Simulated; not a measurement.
# Ni8As8Se8, a composed functional: a self-consistent calculation at fixed positions

Program: an electronic-structure code (development build), plane waves with its own PAW datasets. The cell is disordered. It was generated, and needn't be a real material.

## Input

Lengths are in Å, energies in eV and positions fractional. Keys for the starting density, mixing and convergence are left out.

```yaml
crystal:
  lattice:
    - [8.423144, 0.235388, 1.685871]
    - [0.766029, 6.833359, -0.680991]
    - [0.568587, 1.193539, 7.542857]
  atoms:
    - { symbol: Ni, position: [0.256099, 0.667624, 0.780371], spin: 2.0 }
    - { symbol: Ni, position: [0.697041, 0.056428, 0.794067], spin: -2.0 }
    - { symbol: Ni, position: [0.084112, 0.203091, 0.148918], spin: 2.0 }
    - { symbol: Ni, position: [0.98953, 0.573554, 0.374239], spin: -2.0 }
    - { symbol: Ni, position: [0.581744, 0.419533, 0.334312], spin: 2.0 }
    - { symbol: Ni, position: [0.987281, 0.144882, 0.849753], spin: -2.0 }
    - { symbol: Ni, position: [0.144729, 0.893248, 0.360966], spin: 2.0 }
    - { symbol: Ni, position: [0.686123, 0.440737, 0.635057], spin: -2.0 }
    - { symbol: As, position: [0.466509, 0.158115, 0.596565] }
    - { symbol: As, position: [0.332204, 0.003891, 0.919074] }
    - { symbol: As, position: [0.768368, 0.091503, 0.214117] }
    - { symbol: As, position: [0.423303, 0.358705, 0.896955] }
    - { symbol: As, position: [0.37474, 0.176747, 0.218297] }
    - { symbol: As, position: [0.202719, 0.394015, 0.577523] }
    - { symbol: As, position: [0.754621, 0.71511, 0.18693] }
    - { symbol: As, position: [0.987577, 0.505225, 0.957838] }
    - { symbol: Se, position: [0.322867, 0.568268, 0.219574] }
    - { symbol: Se, position: [0.707687, 0.368607, 0.978232] }
    - { symbol: Se, position: [0.045689, 0.840342, 0.066106] }
    - { symbol: Se, position: [0.961226, 0.20953, 0.510033] }
    - { symbol: Se, position: [0.917739, 0.746488, 0.703173] }
    - { symbol: Se, position: [0.556278, 0.702578, 0.891092] }
    - { symbol: Se, position: [0.696504, 0.833073, 0.521859] }
    - { symbol: Se, position: [0.421673, 0.78401, 0.448666] }
kpoints:
  mp_grid: { grid: [3, 3, 3], shift: [0.5, 0.0, 0.0] }
magnetization:
  spin_polarized: true
scf:
  occupations: { method: fermi_dirac }
hamiltonian:
  pseudopotentials: { kind: paw }
  xc: { exchange: r2scan, correlation: pbesol }
basis:
  ecutwfc: 500
```

## Result

- Free energy: -129617.9115 eV per cell, -5400.7463 eV per atom (its zero depends on the PAW datasets)
- Energy extrapolated to zero smearing: -129617.6431 eV per cell
- Valence electrons: 392
- k-points at the start of the run: 14
- Spin: collinear

Electrons near each atom are the smooth valence density's integral over a sphere (radii in Å: Ni 1.38, As 1.40, Se 1.40). The spheres may overlap, only waves up to 11 Å⁻¹ are summed, and the values aren't ionic charges. The spin moments are the program's own, from other spheres that don't overlap.

| Atom | Electrons | Spin moment, μB |
|---|---|---|
| Ni 1 | 17.27 | -0.46 |
| Ni 2 | 17.21 | -0.72 |
| Ni 3 | 17.38 | -0.15 |
| Ni 4 | 17.18 | -0.72 |
| Ni 5 | 17.35 | -0.28 |
| Ni 6 | 17.26 | -0.04 |
| Ni 7 | 17.18 | 0.94 |
| Ni 8 | 17.24 | -0.72 |
| As 9 | 13.95 | -0.01 |
| As 10 | 13.99 | 0.00 |
| As 11 | 13.87 | 0.02 |
| As 12 | 14.06 | 0.02 |
| As 13 | 13.87 | 0.00 |
| As 14 | 13.81 | 0.01 |
| As 15 | 13.98 | 0.01 |
| As 16 | 14.04 | 0.00 |
| Se 17 | 14.98 | -0.03 |
| Se 18 | 15.15 | -0.01 |
| Se 19 | 15.11 | 0.01 |
| Se 20 | 14.98 | -0.03 |
| Se 21 | 14.99 | -0.02 |
| Se 22 | 15.04 | -0.03 |
| Se 23 | 15.06 | -0.02 |
| Se 24 | 14.99 | -0.02 |

Long-wave Fourier components of the smooth valence density, as its integral over the cell times exp(-iG·r), in electrons:

| h k l | d, Å | Re | Im |
|---|---|---|---|
| 1 0 0 | 8.230 | 8.09 | 7.77 |
| 0 0 1 | 7.368 | 3.90 | 2.70 |
| 0 1 0 | 6.859 | -12.9 | -4.57 |
| 1 0 1 | 6.396 | -8.03 | -18.3 |
| 1 1 0 | 5.557 | 19.6 | 2.24 |
| 0 1 1 | 5.111 | 10.4 | -11.9 |
| 1 -1 0 | 5.021 | 7.33 | -7.74 |
| 1 1 1 | 4.959 | 6.62 | -7.95 |
| 0 1 -1 | 4.934 | 4.67 | -15.2 |
| 1 0 -1 | 4.884 | 27.0 | 7.76 |
| 1 -1 1 | 4.439 | -9.96 | -24.5 |
| 2 0 0 | 4.115 | 10.7 | -13.0 |
| 2 0 1 | 4.083 | -6.18 | 3.99 |
| 1 1 -1 | 4.051 | 22.0 | -2.32 |

This state isn't known to be the ground state.
